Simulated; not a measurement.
# Sn2As3SbZn2, PBEsol: a self-consistent calculation at fixed positions

Program: an electronic-structure code (development build), plane waves with its own PAW datasets. The cell is a crystal's, with a point defect. It was generated, and needn't be a real material.

## Input

Lengths are in Å, energies in eV and positions fractional. Keys for the starting density, mixing and convergence are left out.

```yaml
crystal:
  lattice:
    - [0.110691, 5.941111, -0.154189]
    - [5.922953, 0.110691, -0.003581]
    - [3.020403, 3.18009, -5.923326]
  atoms:
    - { symbol: Sn, position: [0.481711, 0.512379, 0.002547] }
    - { symbol: Sn, position: [0.222413, 0.717204, 0.519362] }
    - { symbol: As, position: [0.360678, 0.36566, 0.784218] }
    - { symbol: As, position: [0.618894, 0.140011, 0.258596] }
    - { symbol: Sb, position: [0.903494, 0.891767, 0.768838] }
    - { symbol: As, position: [0.13868, 0.633987, 0.251952] }
    - { symbol: Zn, position: [0.993445, 0.014508, 0.979435] }
    - { symbol: Zn, position: [0.740837, 0.228605, 0.520866] }
kpoints:
  mp_grid: { grid: [4, 4, 3], shift: [0.0, 0.0, 0.5] }
magnetization:
  spin_polarized: false
scf:
  occupations: { method: fermi_dirac }
  lower_state_search: "off"
hamiltonian:
  pseudopotentials: { kind: paw }
  xc: pbesol
basis:
  ecutwfc: 420
```

## Result

- Free energy: -39307.0360 eV per cell, -4913.3795 eV per atom (its zero depends on the PAW datasets)
- Energy extrapolated to zero smearing: -39307.0297 eV per cell
- Valence electrons: 112
- k-points at the start of the run: 26
- Spin: not polarised

Electrons near each atom are the smooth valence density's integral over a sphere (radii in Å: Sn 1.40, As 1.40, Sb 1.40, Zn 1.40). The spheres may overlap, only waves up to 11 Å⁻¹ are summed, and the values aren't ionic charges.

| Atom | Electrons |
|---|---|
| Sn 1 | 12.50 |
| Sn 2 | 12.45 |
| As 3 | 14.19 |
| As 4 | 14.03 |
| Sb 5 | 13.51 |
| As 6 | 14.24 |
| Zn 7 | 11.52 |
| Zn 8 | 11.19 |

Long-wave Fourier components of the smooth valence density, as its integral over the cell times exp(-iG·r), in electrons:

| h k l | d, Å | Re | Im |
|---|---|---|---|
| 0 0 1 | 5.838 | 3.53 | 3.00 |
| 1 0 1 | 5.404 | -0.90 | 3.04 |
| 0 1 0 | 5.281 | -1.18 | -1.63 |
| 0 1 1 | 5.280 | 0.53 | 1.38 |
| 1 0 0 | 5.180 | 1.19 | -5.56 |
| 1 1 1 | 4.271 | 1.86 | -0.19 |
| 1 -1 0 | 4.114 | -1.06 | 2.62 |
| 1 1 2 | 3.510 | 24.6 | -38.8 |
| 1 -1 1 | 3.422 | 38.7 | 42.9 |
| 1 1 0 | 3.387 | 38.3 | 46.5 |
| 1 0 2 | 3.335 | 1.92 | 3.25 |
| 1 -1 -1 | 3.307 | 39.8 | -38.1 |
| 0 1 -1 | 3.253 | -2.03 | -2.53 |
| 0 1 2 | 3.252 | 1.41 | 3.26 |

This state isn't known to be the ground state.
